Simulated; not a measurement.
# CoF2C2S2, PBE with spin-orbit coupling: a self-consistent calculation at fixed positions

Program: an electronic-structure code (development build), plane waves with its own PAW datasets. The cell is a known structure type with other elements put in, at an estimated volume. It was generated, and needn't be a real material.

## Input

Lengths are in Å, energies in eV and positions fractional. Keys for the starting density, mixing and convergence are left out.

```yaml
crystal:
  lattice:
    - [0.0, 3.80374216, 0.0]
    - [5.44190324, -1.90187158, 0.0]
    - [1.78223142, 0.0, -6.03987699]
  atoms:
    - { symbol: Co, position: [0.0, 0.0, 0.0], spin: 3, spin_axis: [0.28301, 0.0, -0.95912] }
    - { symbol: F, position: [0.86201, 0.72402, 0.82944] }
    - { symbol: F, position: [0.13799, 0.27598, 0.17056] }
    - { symbol: C, position: [0.7618, 0.5236, 0.7829] }
    - { symbol: C, position: [0.2382, 0.4764, 0.2171] }
    - { symbol: S, position: [0.6218, 0.2436, 0.739] }
    - { symbol: S, position: [0.3782, 0.7564, 0.261] }
kpoints:
  mp_grid: { grid: [5, 4, 3], shift: [0.5, 0.0, 0.5] }
magnetization:
  noncollinear: true
  spin_orbit: true
scf:
  occupations: { method: fermi_dirac }
hamiltonian:
  pseudopotentials: { kind: paw_fr }
  xc: pbe
basis:
  ecutwfc: 420
```

## Result

- Free energy: -9036.5861 eV per cell, -1290.9409 eV per atom (its zero depends on the PAW datasets)
- Energy extrapolated to zero smearing: -9036.5231 eV per cell
- Valence electrons: 51
- k-points at the start of the run: 31
- Spin: spinor wavefunctions
- Total spin moment of the cell: about (-0.4, -0.1, 0.8) μB

Electrons near each atom are the smooth valence density's integral over a sphere (radii in Å: Co 1.39, F 0.96, C 1.06, S 1.32). The spheres may overlap, only waves up to 11 Å⁻¹ are summed, and the values aren't ionic charges. The spin moments are the program's own, under a smooth weight round each atom that overlaps its neighbours', so an atom can show some of a neighbour's spin and they needn't add up to the total.

| Atom | Electrons | Spin moment (x, y, z), μB |
|---|---|---|
| Co 1 | 16.31 | 0.79, 0.13, -1.19 |
| F 2 | 7.00 | -0.16, -0.03, 0.26 |
| F 3 | 7.00 | -0.16, -0.03, 0.26 |
| C 4 | 5.06 | -0.38, -0.07, 0.61 |
| C 5 | 5.06 | -0.38, -0.07, 0.61 |
| S 6 | 5.63 | -0.08, -0.01, 0.14 |
| S 7 | 5.63 | -0.08, -0.01, 0.14 |

Long-wave Fourier components of the smooth valence density, as its integral over the cell times exp(-iG·r), in electrons:

| h k l | d, Å | Re | Im |
|---|---|---|---|
| 0 0 1 | 6.040 | 22.4 | 0.00 |
| 0 1 0 | 5.219 | 7.02 | 0.00 |
| 0 1 1 | 4.654 | 9.71 | 0.00 |
| 1 0 0 | 3.574 | 16.6 | 0.00 |
| 1 -1 0 | 3.574 | 16.6 | 0.00 |
| 0 1 -1 | 3.491 | 15.7 | 0.00 |
| 1 0 1 | 3.215 | 0.82 | 0.00 |
| 1 -1 -1 | 3.215 | 0.82 | 0.00 |
| 0 0 2 | 3.020 | -2.25 | 0.00 |
| 0 1 2 | 3.009 | 7.90 | 0.00 |
| 1 0 -1 | 2.953 | 30.6 | 0.00 |
| 1 -1 1 | 2.953 | 30.6 | 0.00 |
| 0 2 1 | 2.689 | 12.4 | 0.00 |
| 0 2 0 | 2.610 | 2.18 | 0.00 |

This state isn't known to be the ground state.
